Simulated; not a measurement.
# Li2B4Ir4, RPBE: a self-consistent calculation at fixed positions

Program: an electronic-structure code (development build), plane waves with its own PAW datasets. The cell is a known structure type with other elements put in, at an estimated volume. It was generated, and needn't be a real material.

## Input

Lengths are in Å, energies in eV and positions fractional. Keys for the starting density, mixing and convergence are left out.

```yaml
crystal:
  lattice:
    - [0.0, 4.182819, 2.680758]
    - [0.0, -4.182819, 2.680758]
    - [4.769499, 0.0, -2.680758]
  atoms:
    - { symbol: Li, position: [0.0, 0.0, 0.0] }
    - { symbol: Li, position: [0.75, 0.25, 0.5] }
    - { symbol: B, position: [0.323, 0.677, 0.0] }
    - { symbol: B, position: [0.677, 0.323, 0.0] }
    - { symbol: B, position: [0.427, 0.573, 0.5] }
    - { symbol: B, position: [0.073, 0.927, 0.5] }
    - { symbol: Ir, position: [0.3698, 0.3698, 0.7396] }
    - { symbol: Ir, position: [0.6302, 0.6302, 0.2604] }
    - { symbol: Ir, position: [0.3802, 0.8802, 0.7604] }
    - { symbol: Ir, position: [0.1198, 0.6198, 0.2396] }
kpoints:
  mp_grid: { grid: [5, 5, 4], shift: [0.0, 0.0, 0.0] }
magnetization:
  spin_polarized: false
scf:
  occupations: { method: fermi_dirac }
  lower_state_search: "off"
hamiltonian:
  pseudopotentials: { kind: paw }
  xc: rpbe
basis:
  ecutwfc: 420
```

## Result

- Free energy: -48829.5555 eV per cell, -4882.9555 eV per atom (its zero depends on the PAW datasets)
- Energy extrapolated to zero smearing: -48829.5206 eV per cell
- Valence electrons: 86
- k-points at the start of the run: 33
- Spin: not polarised

Electrons near each atom are the smooth valence density's integral over a sphere (radii in Å: Li 1.40, B 1.15, Ir 1.40). The spheres may overlap, only waves up to 11 Å⁻¹ are summed, and the values aren't ionic charges.

| Atom | Electrons |
|---|---|
| Li 1 | 2.86 |
| Li 2 | 2.86 |
| B 3 | 4.42 |
| B 4 | 4.42 |
| B 5 | 4.42 |
| B 6 | 4.42 |
| Ir 7 | 17.42 |
| Ir 8 | 17.42 |
| Ir 9 | 17.42 |
| Ir 10 | 17.42 |

Long-wave Fourier components of the smooth valence density, as its integral over the cell times exp(-iG·r), in electrons:

| h k l | d, Å | Re | Im |
|---|---|---|---|
| 0 1 0 | 4.080 | -16.8 | 16.8 |
| 0 1 -1 | 4.080 | -16.8 | -16.8 |
| 1 0 0 | 4.080 | -16.8 | -16.8 |
| 1 0 -1 | 4.080 | -16.8 | 16.8 |
| 1 -1 1 | 3.145 | -2.82 | 0.00 |
| 1 -1 -1 | 3.145 | -2.82 | 0.00 |
| 0 1 1 | 2.599 | 13.9 | 13.9 |
| 0 1 -2 | 2.599 | 13.9 | -13.9 |
| 1 0 1 | 2.599 | 13.9 | -13.9 |
| 1 0 -2 | 2.599 | 13.9 | 13.9 |
| 1 -2 0 | 2.395 | -6.99 | 6.99 |
| 1 -2 1 | 2.395 | -6.99 | -6.99 |
| 2 -1 0 | 2.395 | -6.99 | 6.99 |
| 2 -1 -1 | 2.395 | -6.99 | -6.99 |

This state isn't known to be the ground state.
